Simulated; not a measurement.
# Eu2S4, a composed functional: a self-consistent calculation at fixed positions

Program: an electronic-structure code (development build), plane waves with its own PAW datasets. The cell is a known structure type with other elements put in, at an estimated volume. It was generated, and needn't be a real material.

## Input

Lengths are in Å, energies in eV and positions fractional. Keys for the starting density, mixing and convergence are left out.

```yaml
crystal:
  lattice:
    - [6.149291, 0.0, 0.0]
    - [0.0, 6.149291, 0.0]
    - [0.0, 0.0, 4.07828]
  atoms:
    - { symbol: Eu, position: [0.0, 0.0, 0.0] }
    - { symbol: Eu, position: [0.5, 0.5, 0.5] }
    - { symbol: S, position: [0.3012, 0.3012, 0.0] }
    - { symbol: S, position: [0.1988, 0.8012, 0.5] }
    - { symbol: S, position: [0.6988, 0.6988, 0.0] }
    - { symbol: S, position: [0.8012, 0.1988, 0.5] }
kpoints:
  mp_grid: { grid: [3, 3, 5], shift: [0.0, 0.0, 0.0] }
magnetization:
  spin_polarized: false
scf:
  occupations: { method: fermi_dirac, width: 0.1057 }
  lower_state_search: "off"
hamiltonian:
  pseudopotentials: { kind: paw }
  xc: { exchange: pbe, correlation: none }
basis:
  ecutwfc: 420
```

## Result

- Free energy: -20872.5821 eV per cell, -3478.7637 eV per atom (its zero depends on the PAW datasets)
- Energy extrapolated to zero smearing: -20872.1161 eV per cell
- Valence electrons: 58
- k-points at the start of the run: 9
- Spin: not polarised

Electrons near each atom are the smooth valence density's integral over a sphere (radii in Å: Eu 1.40, S 1.32). The spheres may overlap, only waves up to 11 Å⁻¹ are summed, and the values aren't ionic charges.

| Atom | Electrons |
|---|---|
| Eu 1 | 14.82 |
| Eu 2 | 14.82 |
| S 3 | 5.33 |
| S 4 | 5.33 |
| S 5 | 5.33 |
| S 6 | 5.33 |

Long-wave Fourier components of the smooth valence density, as its integral over the cell times exp(-iG·r), in electrons:

| h k l | d, Å | Re | Im |
|---|---|---|---|
| 1 1 0 | 4.348 | 26.3 | 0.00 |
| 1 -1 0 | 4.348 | 26.3 | 0.00 |
| 0 1 1 | 3.399 | 17.1 | 0.00 |
| 0 1 -1 | 3.399 | 17.1 | 0.00 |
| 1 0 1 | 3.399 | 17.1 | 0.00 |
| 1 0 -1 | 3.399 | 17.1 | 0.00 |
| 0 2 0 | 3.075 | 10.8 | 0.00 |
| 2 0 0 | 3.075 | 10.8 | 0.00 |
| 1 1 1 | 2.975 | -9.46 | 0.00 |
| 1 1 -1 | 2.975 | -9.46 | 0.00 |
| 1 -1 1 | 2.975 | 9.46 | 0.00 |
| 1 -1 -1 | 2.975 | 9.46 | 0.00 |
| 1 2 0 | 2.750 | 5.12 | 0.00 |
| 1 -2 0 | 2.750 | -5.12 | 0.00 |

This state isn't known to be the ground state.
